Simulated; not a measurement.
# Ga8O24La8, BLYP: a self-consistent calculation at fixed positions

Program: an electronic-structure code (development build), plane waves with its own PAW datasets. The cell is a slab in vacuum. It was generated, and needn't be a real material.

## Input

Lengths are in Å, energies in eV and positions fractional. Keys for the starting density, mixing and convergence are left out.

```yaml
crystal:
  lattice:
    - [5.636603, 0.0, 0.0]
    - [0.317061, 8.301098, 0.0]
    - [0.0, 0.0, 20.734667]
  atoms:
    - { symbol: Ga, position: [0.132332, 0.126856, 0.034226] }
    - { symbol: Ga, position: [0.66582, 0.66083, 0.173547] }
    - { symbol: Ga, position: [0.118846, 0.138599, 0.291005] }
    - { symbol: Ga, position: [0.698124, 0.678228, 0.435467] }
    - { symbol: Ga, position: [0.168491, 0.645009, 0.031714] }
    - { symbol: Ga, position: [0.64951, 0.167479, 0.162516] }
    - { symbol: Ga, position: [0.171853, 0.642472, 0.303411] }
    - { symbol: Ga, position: [0.712517, 0.123287, 0.441763] }
    - { symbol: O, position: [0.13392, 0.876686, 0.014603] }
    - { symbol: O, position: [0.692503, 0.392341, 0.156558] }
    - { symbol: O, position: [0.190418, 0.922989, 0.296451] }
    - { symbol: O, position: [0.660418, 0.392869, 0.411038] }
    - { symbol: O, position: [0.361023, 0.685711, 0.116571] }
    - { symbol: O, position: [0.872363, 0.164796, 0.245894] }
    - { symbol: O, position: [0.42468, 0.680125, 0.369852] }
    - { symbol: O, position: [0.953711, 0.198582, 0.50418] }
    - { symbol: O, position: [0.887646, 0.087254, 0.116533] }
    - { symbol: O, position: [0.450851, 0.647578, 0.247046] }
    - { symbol: O, position: [0.977316, 0.107024, 0.383519] }
    - { symbol: O, position: [0.483505, 0.605277, 0.511809] }
    - { symbol: O, position: [0.107901, 0.398175, 0.040868] }
    - { symbol: O, position: [0.653751, 0.903188, 0.191337] }
    - { symbol: O, position: [0.159654, 0.420544, 0.306527] }
    - { symbol: O, position: [0.662104, 0.894636, 0.444804] }
    - { symbol: O, position: [0.435583, 0.115002, 0.097023] }
    - { symbol: O, position: [0.936836, 0.619091, 0.216487] }
    - { symbol: O, position: [0.509154, 0.112433, 0.365239] }
    - { symbol: O, position: [0.010664, 0.623882, 0.508396] }
    - { symbol: O, position: [0.882153, 0.676783, 0.090596] }
    - { symbol: O, position: [0.432271, 0.147702, 0.230066] }
    - { symbol: O, position: [0.965502, 0.689023, 0.349522] }
    - { symbol: O, position: [0.402713, 0.166629, 0.497285] }
    - { symbol: La, position: [0.642939, 0.394292, 0.044377] }
    - { symbol: La, position: [0.153464, 0.910049, 0.174846] }
    - { symbol: La, position: [0.657942, 0.390749, 0.296895] }
    - { symbol: La, position: [0.188801, 0.867415, 0.429459] }
    - { symbol: La, position: [0.644574, 0.875899, 0.034211] }
    - { symbol: La, position: [0.178652, 0.416574, 0.168871] }
    - { symbol: La, position: [0.67118, 0.866239, 0.312647] }
    - { symbol: La, position: [0.1617, 0.397356, 0.445242] }
kpoints:
  mp_grid: { grid: [3, 2, 1], shift: [0.5, 0.5, 0.0] }
magnetization:
  spin_polarized: false
scf:
  occupations: { method: fermi_dirac }
  lower_state_search: "off"
hamiltonian:
  pseudopotentials: { kind: paw }
  xc: blyp
basis:
  ecutwfc: 420
```

## Result

- Free energy: -94180.1956 eV per cell, -2354.5049 eV per atom (its zero depends on the PAW datasets)
- Energy extrapolated to zero smearing: -94179.9198 eV per cell
- Valence electrons: 336
- k-points at the start of the run: 3
- Spin: not polarised

Electrons near each atom are the smooth valence density's integral over a sphere (radii in Å: Ga 1.40, O 0.95, La 1.40). The spheres may overlap, only waves up to 11 Å⁻¹ are summed, and the values aren't ionic charges.

| Atom | Electrons |
|---|---|
| Ga 1 | 11.94 |
| Ga 2 | 12.89 |
| Ga 3 | 13.20 |
| Ga 4 | 12.43 |
| Ga 5 | 12.31 |
| Ga 6 | 13.58 |
| Ga 7 | 14.12 |
| Ga 8 | 12.71 |
| O 9 | 5.60 |
| O 10 | 5.72 |
| O 11 | 5.73 |
| O 12 | 5.54 |
| O 13 | 5.67 |
| O 14 | 5.83 |
| O 15 | 5.77 |
| O 16 | 5.44 |
| O 17 | 5.77 |
| O 18 | 5.74 |
| O 19 | 5.69 |
| O 20 | 5.32 |
| O 21 | 5.58 |
| O 22 | 5.65 |
| O 23 | 5.68 |
| O 24 | 5.74 |
| O 25 | 5.68 |
| O 26 | 5.77 |
| O 27 | 5.60 |
| O 28 | 5.39 |
| O 29 | 5.68 |
| O 30 | 5.67 |
| O 31 | 5.99 |
| O 32 | 5.38 |
| La 33 | 8.14 |
| La 34 | 8.13 |
| La 35 | 8.16 |
| La 36 | 8.13 |
| La 37 | 8.07 |
| La 38 | 8.11 |
| La 39 | 8.24 |
| La 40 | 8.08 |

Long-wave Fourier components of the smooth valence density, as its integral over the cell times exp(-iG·r), in electrons:

| h k l | d, Å | Re | Im |
|---|---|---|---|
| 0 0 1 | 20.735 | -6.09 | -199 |
| 0 0 2 | 10.367 | 18.2 | -2.50 |
| 0 1 0 | 8.301 | 4.60 | 9.88 |
| 0 1 1 | 7.706 | 6.68 | -3.15 |
| 0 1 -1 | 7.706 | -4.96 | 4.70 |
| 0 0 3 | 6.912 | -5.50 | -55.2 |
| 0 1 2 | 6.480 | -5.82 | 5.61 |
| 0 1 -2 | 6.480 | 7.36 | -4.49 |
| 1 0 0 | 5.633 | 7.15 | 4.79 |
| 1 0 1 | 5.436 | 15.3 | -14.5 |
| 1 0 -1 | 5.436 | 1.25 | -15.2 |
| 0 1 3 | 5.311 | 5.90 | 4.38 |
| 0 1 -3 | 5.311 | 0.25 | 17.0 |
| 0 0 4 | 5.184 | 25.6 | -1.68 |

This state isn't known to be the ground state.
